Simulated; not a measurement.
# Sn, BLYP: a self-consistent calculation at fixed positions

Program: an electronic-structure code (development build), plane waves with its own PAW datasets. The cell is a known structure type with other elements put in, then strained and with its atoms displaced. It was generated, and needn't be a real material.

## Input

Lengths are in Å, energies in eV and positions fractional. Keys for the starting density, mixing and convergence are left out.

```yaml
crystal:
  lattice:
    - [0.092349, 2.202399, 2.246276]
    - [2.28509, 0.042895, 2.29573]
    - [2.273889, 2.240652, 0.054097]
  atoms:
    - { symbol: Sn, position: [0.968501, 0.028321, 0.995572] }
kpoints:
  mp_grid: { grid: [7, 7, 7], shift: [0.0, 0.5, 0.0] }
magnetization:
  spin_polarized: false
scf:
  occupations: { method: fermi_dirac }
  lower_state_search: "off"
hamiltonian:
  pseudopotentials: { kind: paw }
  xc: blyp
basis:
  ecutwfc: 420
```

## Result

- Free energy: -6039.8693 eV per cell, -6039.8693 eV per atom (its zero depends on the PAW datasets)
- Energy extrapolated to zero smearing: -6039.8621 eV per cell
- Valence electrons: 14
- k-points at the start of the run: 172
- Spin: not polarised

Electrons near each atom are the smooth valence density's integral over a sphere (radii in Å: Sn 1.40). The spheres may overlap, only waves up to 11 Å⁻¹ are summed, and the values aren't ionic charges.

| Atom | Electrons |
|---|---|
| Sn 1 | 12.38 |

Long-wave Fourier components of the smooth valence density, as its integral over the cell times exp(-iG·r), in electrons:

| h k l | d, Å | Re | Im |
|---|---|---|---|
| 1 1 1 | 2.642 | 7.24 | 0.35 |
| 0 1 0 | 2.575 | 6.93 | -1.25 |
| 0 0 1 | 2.559 | 7.01 | 0.20 |
| 1 0 0 | 2.500 | 6.71 | 1.35 |
| 1 1 0 | 2.242 | 6.02 | 0.12 |
| 0 1 1 | 2.230 | 5.91 | -0.89 |
| 1 0 1 | 2.199 | 5.72 | 1.31 |
| 1 2 1 | 1.619 | 3.72 | -0.49 |
| 1 1 2 | 1.595 | 3.64 | 0.28 |
| 2 1 1 | 1.571 | 3.44 | 0.86 |
| 0 1 -1 | 1.569 | 3.46 | -0.72 |
| 1 0 -1 | 1.546 | 3.40 | 0.58 |
| 1 -1 0 | 1.538 | 3.17 | 1.25 |
| 1 2 2 | 1.375 | 2.68 | -0.28 |

This state isn't known to be the ground state.
